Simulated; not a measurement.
# Bi2Ba2S8B2Ga, a composed functional: a self-consistent calculation at fixed positions

Program: an electronic-structure code (development build), plane waves with its own PAW datasets. The cell is a crystal's, with a point defect. It was generated, and needn't be a real material.

## Input

Lengths are in Å, energies in eV and positions fractional. Keys for the starting density, mixing and convergence are left out.

```yaml
crystal:
  lattice:
    - [-0.05946, 6.594117, -0.078392]
    - [7.856639, -3.368407, -0.011392]
    - [1.63791, 0.078462, -7.290508]
  atoms:
    - { symbol: Bi, position: [0.463114, 0.909067, 0.253229] }
    - { symbol: Bi, position: [0.547074, 0.099545, 0.735464] }
    - { symbol: Ba, position: [0.82406, 0.634664, 0.696348] }
    - { symbol: Ba, position: [0.181657, 0.364438, 0.304768] }
    - { symbol: S, position: [0.356472, 0.687955, 0.540892] }
    - { symbol: S, position: [0.666688, 0.314741, 0.450363] }
    - { symbol: S, position: [0.961258, 0.937531, 0.309181] }
    - { symbol: S, position: [0.031719, 0.073762, 0.686949] }
    - { symbol: S, position: [0.618118, 0.714521, 0.062552] }
    - { symbol: S, position: [0.897396, 0.287414, 0.938366] }
    - { symbol: S, position: [0.382998, 0.281676, 0.942018] }
    - { symbol: S, position: [0.10814, 0.708699, 0.068724] }
    - { symbol: B, position: [0.907245, 0.797307, 0.1553] }
    - { symbol: B, position: [0.104829, 0.218191, 0.82791] }
    - { symbol: Ga, position: [0.789617, 0.945275, 0.906893] }
kpoints:
  mp_grid: { grid: [3, 3, 3], shift: [0.0, 0.5, 0.5] }
magnetization:
  spin_polarized: false
scf:
  occupations: { method: fermi_dirac }
  lower_state_search: "off"
hamiltonian:
  pseudopotentials: { kind: paw }
  xc: { exchange: r2scan, correlation: pbe }
basis:
  ecutwfc: 500
```

## Result

- Free energy: -48105.5830 eV per cell, -3207.0389 eV per atom (its zero depends on the PAW datasets)
- Energy extrapolated to zero smearing: -48105.4728 eV per cell
- Valence electrons: 117
- k-points at the start of the run: 14
- Spin: not polarised

Electrons near each atom are the smooth valence density's integral over a sphere (radii in Å: Bi 1.40, Ba 1.40, S 1.32, B 1.15, Ga 1.40). The spheres may overlap, only waves up to 11 Å⁻¹ are summed, and the values aren't ionic charges.

| Atom | Electrons |
|---|---|
| Bi 1 | 12.65 |
| Bi 2 | 12.82 |
| Ba 3 | 7.29 |
| Ba 4 | 7.30 |
| S 5 | 5.32 |
| S 6 | 5.35 |
| S 7 | 5.55 |
| S 8 | 5.88 |
| S 9 | 5.79 |
| S 10 | 5.42 |
| S 11 | 5.38 |
| S 12 | 5.39 |
| B 13 | 3.19 |
| B 14 | 3.24 |
| Ga 15 | 13.06 |

Long-wave Fourier components of the smooth valence density, as its integral over the cell times exp(-iG·r), in electrons:

| h k l | d, Å | Re | Im |
|---|---|---|---|
| 0 1 0 | 7.624 | 24.5 | 2.92 |
| 0 0 1 | 7.278 | 11.2 | 6.05 |
| 1 -1 0 | 6.102 | -3.22 | 10.6 |
| 1 0 0 | 6.000 | -6.29 | 12.2 |
| 0 1 1 | 5.982 | 22.1 | 9.28 |
| 1 0 1 | 4.906 | -10.8 | 9.85 |
| 1 -1 -1 | 4.840 | 1.44 | 3.93 |
| 0 1 -1 | 4.755 | -5.38 | -1.76 |
| 1 -1 1 | 4.528 | 14.0 | 10.4 |
| 1 0 -1 | 4.395 | 20.3 | 6.43 |
| 1 -2 0 | 4.071 | -1.20 | 6.21 |
| 1 1 0 | 3.981 | -12.2 | 10.7 |
| 1 -2 -1 | 3.834 | -2.05 | 1.60 |
| 1 1 1 | 3.814 | -17.7 | 8.28 |

This state isn't known to be the ground state.
